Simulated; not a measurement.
# Cs2H6B6, a composed functional: a self-consistent calculation at fixed positions

Program: an electronic-structure code (development build), plane waves with its own PAW datasets. The cell is strained, with displaced atoms. It was generated, and needn't be a real material.

## Input

Lengths are in Å, energies in eV and positions fractional. Keys for the starting density, mixing and convergence are left out.

```yaml
crystal:
  lattice:
    - [0.140196, 4.773069, 4.939904]
    - [4.813685, 0.096051, 4.984049]
    - [4.932867, 4.936396, -0.023131]
  atoms:
    - { symbol: Cs, position: [0.247837, 0.246214, 0.251595] }
    - { symbol: Cs, position: [0.760865, 0.745368, 0.749589] }
    - { symbol: H, position: [0.760807, 0.240285, 0.241095] }
    - { symbol: H, position: [0.243671, 0.753296, 0.245863] }
    - { symbol: H, position: [0.240571, 0.754535, 0.756815] }
    - { symbol: H, position: [0.753931, 0.244634, 0.751838] }
    - { symbol: H, position: [0.248634, 0.238516, 0.758695] }
    - { symbol: H, position: [0.755353, 0.762966, 0.241154] }
    - { symbol: B, position: [0.868771, 0.12514, 0.130319] }
    - { symbol: B, position: [0.124163, 0.879287, 0.12283] }
    - { symbol: B, position: [0.120655, 0.875503, 0.873127] }
    - { symbol: B, position: [0.874012, 0.119896, 0.870635] }
    - { symbol: B, position: [0.127979, 0.12697, 0.868379] }
    - { symbol: B, position: [0.874137, 0.871103, 0.126552] }
kpoints:
  mp_grid: { grid: [4, 3, 3], shift: [0.5, 0.5, 0.0] }
magnetization:
  spin_polarized: false
scf:
  occupations: { method: fermi_dirac }
  lower_state_search: "off"
hamiltonian:
  pseudopotentials: { kind: paw }
  xc: { exchange: { rpw86: 0.12, pbe: 0.88 }, correlation: pbesol }
basis:
  ecutwfc: 420
```

## Result

- Free energy: -12416.9504 eV per cell, -886.9250 eV per atom (its zero depends on the PAW datasets)
- Energy extrapolated to zero smearing: -12416.9504 eV per cell
- Valence electrons: 42
- k-points at the start of the run: 18
- Spin: not polarised

Electrons near each atom are the smooth valence density's integral over a sphere (radii in Å: Cs 1.40, H 0.66, B 1.15). The spheres may overlap, only waves up to 11 Å⁻¹ are summed, and the values aren't ionic charges.

| Atom | Electrons |
|---|---|
| Cs 1 | 6.68 |
| Cs 2 | 6.68 |
| H 3 | 0.88 |
| H 4 | 0.81 |
| H 5 | 0.83 |
| H 6 | 0.82 |
| H 7 | 0.81 |
| H 8 | 0.84 |
| B 9 | 3.67 |
| B 10 | 3.66 |
| B 11 | 3.73 |
| B 12 | 3.66 |
| B 13 | 3.53 |
| B 14 | 3.63 |

Long-wave Fourier components of the smooth valence density, as its integral over the cell times exp(-iG·r), in electrons:

| h k l | d, Å | Re | Im |
|---|---|---|---|
| 0 0 1 | 5.731 | 10.5 | 0.09 |
| 1 1 1 | 5.695 | 10.1 | 0.23 |
| 0 1 0 | 5.539 | 10.7 | 0.02 |
| 1 0 0 | 5.473 | 11.0 | 0.10 |
| 1 1 0 | 4.973 | -0.51 | 0.27 |
| 1 0 1 | 4.801 | -0.38 | 0.45 |
| 0 1 1 | 4.798 | -0.44 | -0.08 |
| 1 1 2 | 3.489 | 9.39 | -0.08 |
| 0 1 -1 | 3.478 | 9.59 | 0.30 |
| 1 2 1 | 3.461 | 9.43 | 0.30 |
| 1 0 -1 | 3.445 | 9.28 | -0.19 |
| 2 1 1 | 3.430 | 9.24 | -0.03 |
| 1 -1 0 | 3.306 | 8.89 | -0.41 |
| 1 1 -1 | 3.002 | 2.00 | 0.09 |

This state isn't known to be the ground state.
